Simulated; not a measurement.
# Au2, r2SCAN: a self-consistent calculation at fixed positions

Program: an electronic-structure code (development build), plane waves with its own PAW datasets. The cell is a known structure type with other elements put in, then strained and with its atoms displaced. It was generated, and needn't be a real material.

## Input

Lengths are in Å, energies in eV and positions fractional. Keys for the starting density, mixing and convergence are left out.

```yaml
crystal:
  lattice:
    - [3.357648, 0.001849, -0.045303]
    - [0.001849, 3.361139, -0.045551]
    - [-0.045303, -0.045551, 3.32935]
  atoms:
    - { symbol: Au, position: [0.988525, 0.032019, 0.017878] }
    - { symbol: Au, position: [0.497202, 0.490762, 0.499964] }
kpoints:
  mp_grid: { grid: [5, 5, 5], shift: [0.0, 0.5, 0.5] }
magnetization:
  spin_polarized: false
scf:
  occupations: { method: fermi_dirac }
  lower_state_search: "off"
hamiltonian:
  pseudopotentials: { kind: paw }
  xc: r2scan
basis:
  ecutwfc: 500
```

## Result

- Free energy: -26326.8600 eV per cell, -13163.4300 eV per atom (its zero depends on the PAW datasets)
- Energy extrapolated to zero smearing: -26326.8471 eV per cell
- Valence electrons: 38
- k-points at the start of the run: 63
- Spin: not polarised

Electrons near each atom are the smooth valence density's integral over a sphere (radii in Å: Au 1.40). The spheres may overlap, only waves up to 11 Å⁻¹ are summed, and the values aren't ionic charges.

| Atom | Electrons |
|---|---|
| Au 1 | 17.79 |
| Au 2 | 17.79 |

Long-wave Fourier components of the smooth valence density, as its integral over the cell times exp(-iG·r), in electrons:

| h k l | d, Å | Re | Im |
|---|---|---|---|
| 0 1 0 | 3.360 | -0.24 | -3.33 |
| 1 0 0 | 3.357 | -0.03 | 0.70 |
| 0 0 1 | 3.328 | -0.08 | -1.44 |
| 0 1 -1 | 2.397 | 18.4 | -0.29 |
| 1 0 -1 | 2.396 | 18.3 | 1.85 |
| 1 1 0 | 2.375 | 18.2 | -0.48 |
| 1 -1 0 | 2.374 | 17.9 | 2.09 |
| 0 1 1 | 2.333 | 17.4 | -2.23 |
| 1 0 1 | 2.332 | 17.8 | -0.20 |
| 1 1 -1 | 1.969 | 0.02 | -0.64 |
| 1 -1 1 | 1.933 | -0.08 | 1.34 |
| 1 -1 -1 | 1.933 | -0.49 | 2.80 |
| 1 1 1 | 1.899 | -0.17 | -2.05 |
| 0 2 0 | 1.680 | 9.66 | -1.39 |

This state isn't known to be the ground state.
